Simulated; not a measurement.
# Sm2N2, PBE +U: a self-consistent calculation at fixed positions

Program: an electronic-structure code (development build), plane waves with its own PAW datasets. The cell is a known structure type with other elements put in, at an estimated volume. It was generated, and needn't be a real material.

## Input

Lengths are in Å, energies in eV and positions fractional. Keys for the starting density, mixing and convergence are left out.

```yaml
crystal:
  lattice:
    - [4.92078303, 2.46039151, 2.46039151]
    - [2.46039151, 4.92078303, 2.46039151]
    - [2.46039151, 2.46039151, 4.92078303]
  atoms:
    - { symbol: Sm, position: [0.0, 0.0, 0.0], spin: 5.0 }
    - { symbol: Sm, position: [0.5, 0.5, 0.5], spin: 5.0 }
    - { symbol: "N", position: [0.25, 0.25, 0.25] }
    - { symbol: "N", position: [0.75, 0.75, 0.75] }
kpoints:
  mp_grid: { grid: [6, 6, 6], shift: [0.0, 0.0, 0.0] }
magnetization:
  spin_polarized: true
scf:
  occupations: { method: fermi_dirac }
hamiltonian:
  pseudopotentials: { kind: paw }
  xc: pbe
  hubbard:
    projectors: all-electron-ortho-atomic
    sites: [{ species: Sm, l: f, u_eff: 2.07 }]
basis:
  ecutwfc: 420
```

## Result

- Free energy: -17260.3875 eV per cell, -4315.0969 eV per atom (its zero depends on the PAW datasets)
- Energy extrapolated to zero smearing: -17260.3799 eV per cell
- Valence electrons: 42
- k-points at the start of the run: 112 (the crystal's symmetry wasn't imposed)
- Spin: collinear
- Total spin moment of the cell: about 10.0 μB

Electrons near each atom are the smooth valence density's integral over a sphere (radii in Å: Sm 1.40, N 1.02). The spheres may overlap, only waves up to 11 Å⁻¹ are summed, and the values aren't ionic charges. The spin moments are the program's own, from other spheres that don't overlap.

| Atom | Electrons | Spin moment, μB |
|---|---|---|
| Sm 1 | 13.85 | 4.96 |
| Sm 2 | 13.85 | 4.96 |
| N 3 | 4.85 | -0.20 |
| N 4 | 4.85 | -0.20 |

Long-wave Fourier components of the smooth valence density, as its integral over the cell times exp(-iG·r), in electrons:

| h k l | d, Å | Re | Im |
|---|---|---|---|
| 1 0 1 | 2.841 | 9.70 | 0.00 |
| 1 1 0 | 2.841 | 9.70 | 0.00 |
| 0 1 1 | 2.841 | 9.70 | 0.00 |
| 2 2 2 | 2.841 | 9.70 | 0.00 |
| 2 1 1 | 2.460 | 19.6 | 0.00 |
| 1 1 2 | 2.460 | 19.6 | 0.00 |
| 1 2 1 | 2.460 | 19.6 | 0.00 |
| 0 1 -1 | 1.740 | 10.6 | 0.00 |
| 1 0 -1 | 1.740 | 10.5 | 0.00 |
| 1 -1 0 | 1.740 | 10.6 | 0.00 |
| 3 3 2 | 1.740 | 10.6 | 0.00 |
| 2 3 3 | 1.740 | 10.6 | 0.00 |
| 3 2 3 | 1.740 | 10.5 | 0.00 |
| 2 0 0 | 1.484 | 3.08 | 0.00 |

This state isn't known to be the ground state. An open f shell has many self-consistent states, and a run often ends in a higher one.
